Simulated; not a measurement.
# In2Ge2Li2, PBE: a self-consistent calculation at fixed positions

Program: an electronic-structure code (development build), plane waves with its own PAW datasets. The cell is a known structure type with other elements put in, at an estimated volume. It was generated, and needn't be a real material.

## Input

Lengths are in Å, energies in eV and positions fractional. Keys for the starting density, mixing and convergence are left out.

```yaml
crystal:
  lattice:
    - [4.394139, 0.0, 0.0]
    - [-2.197069, 3.80544, 0.0]
    - [0.0, 0.0, 7.139028]
  atoms:
    - { symbol: In, position: [0.3333, 0.6667, 0.059] }
    - { symbol: In, position: [0.6666, 0.3333, 0.559] }
    - { symbol: Ge, position: [0.3333, 0.6667, 0.444] }
    - { symbol: Ge, position: [0.6666, 0.3333, 0.944] }
    - { symbol: Li, position: [0.0, 0.0, 0.247] }
    - { symbol: Li, position: [0.0, 0.0, 0.747] }
kpoints:
  mp_grid: { grid: [5, 5, 3], shift: [0.0, 0.0, 0.5] }
magnetization:
  spin_polarized: false
scf:
  occupations: { method: cold, width: 0.0107 }
  lower_state_search: "off"
hamiltonian:
  pseudopotentials: { kind: paw }
  xc: pbe
basis:
  ecutwfc: 420
```

## Result

- Free energy: -20195.9086 eV per cell, -3365.9848 eV per atom (its zero depends on the PAW datasets)
- Energy extrapolated to zero smearing: -20195.9086 eV per cell
- Valence electrons: 60
- k-points at the start of the run: 24
- Spin: not polarised

Electrons near each atom are the smooth valence density's integral over a sphere (radii in Å: In 1.40, Ge 1.40, Li 1.40). The spheres may overlap, only waves up to 11 Å⁻¹ are summed, and the values aren't ionic charges.

| Atom | Electrons |
|---|---|
| In 1 | 11.59 |
| In 2 | 11.59 |
| Ge 3 | 13.04 |
| Ge 4 | 13.04 |
| Li 5 | 2.56 |
| Li 6 | 2.56 |

Long-wave Fourier components of the smooth valence density, as the integral over the cell of the density times exp(-iG·r), in electrons:

| h k l | d, Å | Re | Im |
|---|---|---|---|
| 0 1 0 | 3.805 | -15.9 | 0.00 |
| 1 0 0 | 3.805 | -15.9 | -0.01 |
| 1 -1 0 | 3.805 | -15.9 | -0.01 |
| 0 0 2 | 3.570 | 25.0 | 1.91 |
| 0 1 1 | 3.358 | 11.4 | -3.41 |
| 0 1 -1 | 3.358 | -11.4 | -3.41 |
| 1 0 1 | 3.358 | -11.4 | 3.40 |
| 1 0 -1 | 3.358 | 11.4 | 3.41 |
| 1 -1 1 | 3.358 | 11.4 | -3.40 |
| 1 -1 -1 | 3.358 | -11.4 | -3.41 |
| 0 1 2 | 2.603 | -14.9 | -1.40 |
| 0 1 -2 | 2.603 | -14.9 | 1.40 |
| 1 0 2 | 2.603 | -14.9 | -1.40 |
| 1 0 -2 | 2.603 | -14.9 | 1.40 |

This state isn't known to be the ground state.
